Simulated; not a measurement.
# Sr2RuF4, LDA with spin-orbit coupling: a self-consistent calculation at fixed positions

Program: an electronic-structure code (development build), plane waves with its own PAW datasets. The cell is a known structure type with other elements put in, at an estimated volume. It was generated, and needn't be a real material.

## Input

Lengths are in Å, energies in eV and positions fractional. Keys for the starting density, mixing and convergence are left out.

```yaml
crystal:
  lattice:
    - [0.0, 4.01553094, 0.0]
    - [4.01553094, 0.0, 0.0]
    - [2.00776597, 2.00776597, -6.6204305]
  atoms:
    - { symbol: Sr, position: [0.14684, 0.14684, 0.70632] }
    - { symbol: Sr, position: [0.85316, 0.85316, 0.29368] }
    - { symbol: Ru, position: [0.5, 0.5, 0.0], spin: 2, spin_axis: [0.27872, 0.27872, -0.91904] }
    - { symbol: F, position: [0.5, 0.0, 0.0] }
    - { symbol: F, position: [0.0, 0.5, 0.0] }
    - { symbol: F, position: [0.3381, 0.3381, 0.3238] }
    - { symbol: F, position: [0.6619, 0.6619, 0.6762] }
kpoints:
  mp_grid: { grid: [5, 5, 3], shift: [0.5, 0.5, 0.0] }
magnetization:
  noncollinear: true
  spin_orbit: true
scf:
  occupations: { method: fermi_dirac }
hamiltonian:
  pseudopotentials: { kind: paw_fr }
  xc: lda
basis:
  ecutwfc: 420
```

## Result

- Free energy: -15827.0135 eV per cell, -2261.0019 eV per atom (its zero depends on the PAW datasets)
- Energy extrapolated to zero smearing: -15826.9408 eV per cell
- Valence electrons: 64
- k-points at the start of the run: 24
- Spin: spinor wavefunctions
- Total spin moment of the cell: about (0.0, 0.0, -0.1) μB

Electrons near each atom are the smooth valence density's integral over a sphere (radii in Å: Sr 1.40, Ru 1.40, F 0.96). The spheres may overlap, only waves up to 11 Å⁻¹ are summed, and the values aren't ionic charges. The spin moments are the program's own, under a smooth weight round each atom that overlaps its neighbours', so an atom can show some of a neighbour's spin and they needn't add up to the total.

| Atom | Electrons | Spin moment (x, y, z), μB |
|---|---|---|
| Sr 1 | 8.02 | 0.00, 0.00, 0.00 |
| Sr 2 | 8.02 | 0.00, 0.00, 0.00 |
| Ru 3 | 15.67 | 0.02, 0.02, -0.06 |
| F 4 | 6.77 | 0.00, 0.00, -0.01 |
| F 5 | 6.77 | 0.00, 0.00, -0.01 |
| F 6 | 6.66 | 0.00, 0.00, 0.00 |
| F 7 | 6.66 | 0.00, 0.00, 0.00 |

Long-wave Fourier components of the smooth valence density, as its integral over the cell times exp(-iG·r), in electrons:

| h k l | d, Å | Re | Im |
|---|---|---|---|
| 0 0 1 | 6.620 | 17.2 | 0.00 |
| 0 1 1 | 3.843 | -10.9 | 0.00 |
| 1 0 1 | 3.843 | -10.9 | 0.00 |
| 0 1 0 | 3.843 | -10.9 | 0.00 |
| 1 0 0 | 3.843 | -10.9 | 0.00 |
| 0 0 2 | 3.310 | 6.32 | 0.00 |
| 0 1 2 | 2.970 | -7.35 | 0.00 |
| 1 0 2 | 2.970 | -7.35 | 0.00 |
| 0 1 -1 | 2.970 | -7.35 | 0.00 |
| 1 0 -1 | 2.970 | -7.35 | 0.00 |
| 1 -1 0 | 2.839 | 17.9 | 0.00 |
| 1 1 1 | 2.839 | 17.9 | 0.00 |
| 1 1 2 | 2.610 | -8.06 | 0.00 |
| 1 -1 1 | 2.610 | -8.06 | 0.00 |

This state isn't known to be the ground state.
